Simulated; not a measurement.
# Fe4S4, PBE: a self-consistent calculation at fixed positions

Program: an electronic-structure code (development build), plane waves with its own PAW datasets. The cell is strained, with displaced atoms. It was generated, and needn't be a real material.

## Input

Lengths are in Å, energies in eV and positions fractional. Keys for the starting density, mixing and convergence are left out.

```yaml
crystal:
  lattice:
    - [5.803173, -8.7e-05, -1.9e-05]
    - [-5.2e-05, 3.454535, 3.6e-05]
    - [-2.0e-05, 6.2e-05, 5.983357]
  atoms:
    - { symbol: Fe, position: [0.973225, 0.228531, 0.238067] }
    - { symbol: Fe, position: [0.507258, 0.760649, 0.714328] }
    - { symbol: Fe, position: [0.492981, 0.289262, 0.287015] }
    - { symbol: Fe, position: [0.998472, 0.781725, 0.759484] }
    - { symbol: S, position: [0.244795, 0.269819, 0.55493] }
    - { symbol: S, position: [0.272906, 0.730855, 0.112206] }
    - { symbol: S, position: [0.745456, 0.252047, 0.935686] }
    - { symbol: S, position: [0.774052, 0.771437, 0.427015] }
kpoints:
  mp_grid: { grid: [3, 5, 3], shift: [0.0, 0.5, 0.0] }
magnetization:
  spin_polarized: false
scf:
  occupations: { method: fermi_dirac }
  lower_state_search: "off"
hamiltonian:
  pseudopotentials: { kind: paw }
  xc: pbe
basis:
  ecutwfc: 420
```

## Result

- Free energy: -21529.9652 eV per cell, -2691.2456 eV per atom (its zero depends on the PAW datasets)
- Energy extrapolated to zero smearing: -21529.7410 eV per cell
- Valence electrons: 88
- k-points at the start of the run: 23
- Spin: not polarised

Electrons near each atom are the smooth valence density's integral over a sphere (radii in Å: Fe 1.40, S 1.32). The spheres may overlap, only waves up to 11 Å⁻¹ are summed, and the values aren't ionic charges.

| Atom | Electrons |
|---|---|
| Fe 1 | 15.80 |
| Fe 2 | 15.49 |
| Fe 3 | 15.88 |
| Fe 4 | 15.47 |
| S 5 | 5.47 |
| S 6 | 5.34 |
| S 7 | 5.39 |
| S 8 | 5.50 |

Long-wave Fourier components of the smooth valence density, as the integral over the cell of the density times exp(-iG·r), in electrons:

| h k l | d, Å | Re | Im |
|---|---|---|---|
| 0 0 1 | 5.983 | -5.36 | -1.70 |
| 1 0 0 | 5.803 | -0.13 | 2.57 |
| 1 0 -1 | 4.166 | 6.66 | 0.73 |
| 1 0 1 | 4.166 | 6.48 | 1.30 |
| 0 1 0 | 3.454 | 1.51 | 0.15 |
| 0 1 1 | 2.992 | -39.2 | 3.64 |
| 0 1 -1 | 2.992 | 40.1 | -4.60 |
| 0 0 2 | 2.992 | -37.3 | -0.48 |
| 1 -1 0 | 2.968 | 5.10 | 1.65 |
| 1 1 0 | 2.968 | 6.68 | 1.10 |
| 2 0 0 | 2.902 | 34.7 | 5.17 |
| 1 -1 -1 | 2.659 | -8.57 | 0.62 |
| 1 -1 1 | 2.659 | -6.61 | -0.13 |
| 1 0 -2 | 2.659 | 3.86 | -1.15 |

This state isn't known to be the ground state. Spin polarisation was switched off, and a magnetic state may lie much lower.
